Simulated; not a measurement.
# Hg4Ti2Fe2, a composed functional: a self-consistent calculation at fixed positions

Program: an electronic-structure code (development build), plane waves with its own PAW datasets. The cell is a known structure type with other elements put in, at an estimated volume. It was generated, and needn't be a real material.

## Input

Lengths are in Å, energies in eV and positions fractional. Keys for the starting density, mixing and convergence are left out.

```yaml
crystal:
  lattice:
    - [6.028593, 0.0, 0.0]
    - [-0.738195, 5.969037, 0.0]
    - [0.0, 0.0, 3.630217]
  atoms:
    - { symbol: Hg, position: [0.0, 0.0, 0.0] }
    - { symbol: Ti, position: [0.274, 0.231, 0.5] }
    - { symbol: Ti, position: [0.726, 0.769, 0.5] }
    - { symbol: Hg, position: [0.5, 0.0, 0.0] }
    - { symbol: Hg, position: [0.0, 0.5, 0.5] }
    - { symbol: Hg, position: [0.5, 0.5, 0.0] }
    - { symbol: Fe, position: [0.2, 0.736, 0.0] }
    - { symbol: Fe, position: [0.8, 0.264, 0.0] }
kpoints:
  mp_grid: { grid: [3, 3, 5], shift: [0.5, 0.5, 0.0] }
magnetization:
  spin_polarized: false
scf:
  occupations: { method: methfessel_paxton, width: 0.0186 }
  lower_state_search: "off"
hamiltonian:
  pseudopotentials: { kind: paw }
  xc: { exchange: pbe, correlation: pbe }
basis:
  ecutwfc: 420
```

## Result

- Free energy: -69202.2265 eV per cell, -8650.2783 eV per atom (its zero depends on the PAW datasets)
- Energy extrapolated to zero smearing: -69202.2265 eV per cell
- Valence electrons: 136
- k-points at the start of the run: 15
- Spin: not polarised

Electrons near each atom are the smooth valence density's integral over a sphere (radii in Å: Hg 1.40, Ti 1.40, Fe 1.40). The spheres may overlap, only waves up to 11 Å⁻¹ are summed, and the values aren't ionic charges.

| Atom | Electrons |
|---|---|
| Hg 1 | 19.47 |
| Ti 2 | 11.02 |
| Ti 3 | 11.02 |
| Hg 4 | 19.20 |
| Hg 5 | 19.10 |
| Hg 6 | 19.04 |
| Fe 7 | 16.56 |
| Fe 8 | 16.56 |

Long-wave Fourier components of the smooth valence density, as its integral over the cell times exp(-iG·r), in electrons:

| h k l | d, Å | Re | Im |
|---|---|---|---|
| 1 0 0 | 5.983 | 5.91 | 0.00 |
| 0 1 0 | 5.969 | -0.13 | 0.00 |
| 1 -1 0 | 4.512 | -8.68 | 0.00 |
| 1 1 0 | 3.988 | 6.61 | 0.00 |
| 0 0 1 | 3.630 | 37.2 | 0.00 |
| 1 0 1 | 3.104 | -16.2 | 0.00 |
| 1 0 -1 | 3.104 | -16.2 | 0.00 |
| 0 1 1 | 3.102 | 21.8 | 0.00 |
| 0 1 -1 | 3.102 | 21.8 | 0.00 |
| 2 0 0 | 2.991 | 17.3 | 0.00 |
| 0 2 0 | 2.985 | 13.0 | 0.00 |
| 1 -1 1 | 2.828 | -11.2 | 0.00 |
| 1 -1 -1 | 2.828 | -11.2 | 0.00 |
| 2 -1 0 | 2.817 | -17.0 | 0.00 |

This state isn't known to be the ground state.
